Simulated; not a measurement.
# Ca2H2I2, PBE: a self-consistent calculation at fixed positions

Program: an electronic-structure code (development build), plane waves with its own PAW datasets. The cell is a slab in vacuum. It was generated, and needn't be a real material.

## Input

Lengths are in Å, energies in eV and positions fractional. Keys for the starting density, mixing and convergence are left out.

```yaml
crystal:
  lattice:
    - [8.58968, 0.0, 0.0]
    - [-0.095748, -5.611866, 0.0]
    - [0.0, 0.0, 15.32394]
  atoms:
    - { symbol: Ca, position: [0.129132, 0.371439, 0.048147] }
    - { symbol: Ca, position: [0.829013, 0.896262, 0.054063] }
    - { symbol: H, position: [0.985902, 0.657742, 0.138177] }
    - { symbol: H, position: [0.99071, 0.120017, 0.142571] }
    - { symbol: I, position: [0.669186, 0.389334, 0.044939] }
    - { symbol: I, position: [0.315956, 0.87564, 0.053631] }
kpoints:
  mp_grid: { grid: [2, 3, 1], shift: [0.0, 0.5, 0.0] }
magnetization:
  spin_polarized: false
scf:
  occupations: { method: fermi_dirac }
  lower_state_search: "off"
hamiltonian:
  pseudopotentials: { kind: paw }
  xc: pbe
basis:
  ecutwfc: 420
```

## Result

- Free energy: -18694.2477 eV per cell, -3115.7080 eV per atom (its zero depends on the PAW datasets)
- Energy extrapolated to zero smearing: -18694.2473 eV per cell
- Valence electrons: 56
- k-points at the start of the run: 4
- Spin: not polarised

Electrons near each atom are the smooth valence density's integral over a sphere (radii in Å: Ca 1.40, H 0.66, I 1.40). The spheres may overlap, only waves up to 11 Å⁻¹ are summed, and the values aren't ionic charges.

| Atom | Electrons |
|---|---|
| Ca 1 | 8.30 |
| Ca 2 | 8.35 |
| H 3 | 0.59 |
| H 4 | 0.60 |
| I 5 | 15.11 |
| I 6 | 15.09 |

Long-wave Fourier components of the smooth valence density, as the integral over the cell of the density times exp(-iG·r), in electrons:

| h k l | d, Å | Re | Im |
|---|---|---|---|
| 0 0 1 | 15.324 | 51.2 | -18.0 |
| 1 0 0 | 8.588 | -1.68 | 0.86 |
| 0 0 2 | 7.662 | 38.8 | -30.7 |
| 1 0 1 | 7.492 | -2.49 | 0.00 |
| 1 0 -1 | 7.492 | -2.23 | 1.80 |
| 1 0 2 | 5.717 | -3.86 | 0.50 |
| 1 0 -2 | 5.717 | -3.42 | 1.51 |
| 0 1 0 | 5.612 | 0.16 | 0.20 |
| 0 1 1 | 5.270 | 0.61 | -0.96 |
| 0 1 -1 | 5.270 | -0.93 | 0.84 |
| 0 0 3 | 5.108 | 23.7 | -36.0 |
| 1 -1 0 | 4.735 | -8.14 | -8.43 |
| 1 1 0 | 4.662 | 9.40 | -10.3 |
| 0 1 2 | 4.527 | 0.27 | -2.09 |

This state isn't known to be the ground state.
